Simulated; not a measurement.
# Pb2I2F2, PBE: a self-consistent calculation at fixed positions

Program: an electronic-structure code (development build), plane waves with its own PAW datasets. The cell is strained, with displaced atoms. It was generated, and needn't be a real material.

## Input

Lengths are in Å, energies in eV and positions fractional. Keys for the starting density, mixing and convergence are left out.

```yaml
crystal:
  lattice:
    - [4.294435, -0.088744, 0.022523]
    - [-0.088744, 4.144973, -0.08082]
    - [0.046775, -0.167843, 8.901755]
  atoms:
    - { symbol: Pb, position: [0.291677, 0.279838, 0.136992] }
    - { symbol: Pb, position: [0.718144, 0.758509, 0.858842] }
    - { symbol: I, position: [0.21607, 0.241392, 0.652635] }
    - { symbol: I, position: [0.700857, 0.74447, 0.318163] }
    - { symbol: F, position: [0.718586, 0.257153, 0.020631] }
    - { symbol: F, position: [0.265273, 0.775244, 0.013414] }
kpoints:
  mp_grid: { grid: [4, 4, 2], shift: [0.0, 0.5, 0.5] }
magnetization:
  spin_polarized: false
scf:
  occupations: { method: fermi_dirac }
  lower_state_search: "off"
hamiltonian:
  pseudopotentials: { kind: paw }
  xc: pbe
basis:
  ecutwfc: 420
```

## Result

- Free energy: -40457.6815 eV per cell, -6742.9469 eV per atom (its zero depends on the PAW datasets)
- Energy extrapolated to zero smearing: -40457.6815 eV per cell
- Valence electrons: 76
- k-points at the start of the run: 16
- Spin: not polarised

Electrons near each atom are the smooth valence density's integral over a sphere (radii in Å: Pb 1.40, I 1.40, F 0.96). The spheres may overlap, only waves up to 11 Å⁻¹ are summed, and the values aren't ionic charges.

| Atom | Electrons |
|---|---|
| Pb 1 | 11.99 |
| Pb 2 | 11.77 |
| I 3 | 15.05 |
| I 4 | 15.13 |
| F 5 | 6.74 |
| F 6 | 6.72 |

Long-wave Fourier components of the smooth valence density, as its integral over the cell times exp(-iG·r), in electrons:

| h k l | d, Å | Re | Im |
|---|---|---|---|
| 0 0 1 | 8.896 | 14.1 | -2.76 |
| 0 0 2 | 4.448 | -4.50 | -5.24 |
| 1 0 0 | 4.291 | -7.46 | -0.32 |
| 0 1 0 | 4.140 | -0.35 | 0.08 |
| 1 0 1 | 3.879 | 2.57 | 7.84 |
| 1 0 -1 | 3.851 | -11.2 | -4.32 |
| 0 1 -1 | 3.809 | -7.11 | -0.80 |
| 0 1 1 | 3.700 | 6.41 | 4.20 |
| 1 0 2 | 3.103 | -31.0 | -7.26 |
| 0 1 -2 | 3.090 | 33.8 | -4.52 |
| 1 0 -2 | 3.074 | 31.4 | 0.06 |
| 1 -1 0 | 3.044 | 23.9 | 4.08 |
| 0 1 2 | 2.975 | -31.1 | -2.60 |
| 0 0 3 | 2.966 | 16.7 | 1.47 |

This state isn't known to be the ground state.
